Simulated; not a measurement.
# Pt4Se8, a composed functional: a self-consistent calculation at fixed positions

Program: an electronic-structure code (development build), plane waves with its own PAW datasets. The cell is a known structure type with other elements put in, then strained and with its atoms displaced. It was generated, and needn't be a real material.

## Input

Lengths are in Å, energies in eV and positions fractional. Keys for the starting density, mixing and convergence are left out.

```yaml
crystal:
  lattice:
    - [6.214247, -0.126564, 0.000515]
    - [-0.126564, 5.91095, 0.017214]
    - [0.000515, 0.017214, 6.10678]
  atoms:
    - { symbol: Pt, position: [0.992409, 0.000218, 0.011444] }
    - { symbol: Pt, position: [0.495965, 0.979331, 0.493616] }
    - { symbol: Pt, position: [0.488995, 0.496306, 0.006662] }
    - { symbol: Pt, position: [0.033782, 0.475189, 0.509253] }
    - { symbol: Se, position: [0.404128, 0.385199, 0.385037] }
    - { symbol: Se, position: [0.128265, 0.62232, 0.88441] }
    - { symbol: Se, position: [0.889816, 0.125513, 0.585129] }
    - { symbol: Se, position: [0.581954, 0.860137, 0.099801] }
    - { symbol: Se, position: [0.622423, 0.629772, 0.628305] }
    - { symbol: Se, position: [0.903169, 0.393255, 0.134782] }
    - { symbol: Se, position: [0.126921, 0.913158, 0.341236] }
    - { symbol: Se, position: [0.380322, 0.110546, 0.87146] }
kpoints:
  mp_grid: { grid: [3, 3, 3], shift: [0.0, 0.5, 0.5] }
magnetization:
  spin_polarized: false
scf:
  occupations: { method: fermi_dirac }
  lower_state_search: "off"
hamiltonian:
  pseudopotentials: { kind: paw }
  xc: { exchange: slater, correlation: pbe }
basis:
  ecutwfc: 420
```

## Result

- Free energy: -91379.2836 eV per cell, -7614.9403 eV per atom (its zero depends on the PAW datasets)
- Energy extrapolated to zero smearing: -91379.1751 eV per cell
- Valence electrons: 200
- k-points at the start of the run: 14
- Spin: not polarised

Electrons near each atom are the smooth valence density's integral over a sphere (radii in Å: Pt 1.40, Se 1.40). The spheres may overlap, only waves up to 11 Å⁻¹ are summed, and the values aren't ionic charges.

| Atom | Electrons |
|---|---|
| Pt 1 | 17.17 |
| Pt 2 | 17.17 |
| Pt 3 | 17.28 |
| Pt 4 | 17.19 |
| Se 5 | 15.16 |
| Se 6 | 15.13 |
| Se 7 | 15.21 |
| Se 8 | 15.25 |
| Se 9 | 15.09 |
| Se 10 | 15.05 |
| Se 11 | 15.30 |
| Se 12 | 15.09 |

Long-wave Fourier components of the smooth valence density, as its integral over the cell times exp(-iG·r), in electrons:

| h k l | d, Å | Re | Im |
|---|---|---|---|
| 1 0 0 | 6.210 | -2.60 | -8.20 |
| 0 0 1 | 6.107 | 0.88 | -4.62 |
| 0 1 0 | 5.907 | 0.46 | 0.36 |
| 1 -1 0 | 4.372 | 1.11 | 8.37 |
| 1 0 1 | 4.355 | -1.94 | -6.35 |
| 1 0 -1 | 4.353 | 0.68 | 0.63 |
| 0 1 1 | 4.258 | -2.70 | 5.22 |
| 0 1 -1 | 4.234 | 1.50 | 10.4 |
| 1 1 0 | 4.194 | -0.16 | -9.00 |
| 1 -1 -1 | 3.562 | 11.3 | -4.29 |
| 1 -1 1 | 3.548 | 8.11 | -7.02 |
| 1 1 1 | 3.464 | 6.94 | -4.18 |
| 1 1 -1 | 3.450 | 15.0 | 9.19 |
| 2 0 0 | 3.105 | 59.1 | -1.47 |

This state isn't known to be the ground state.
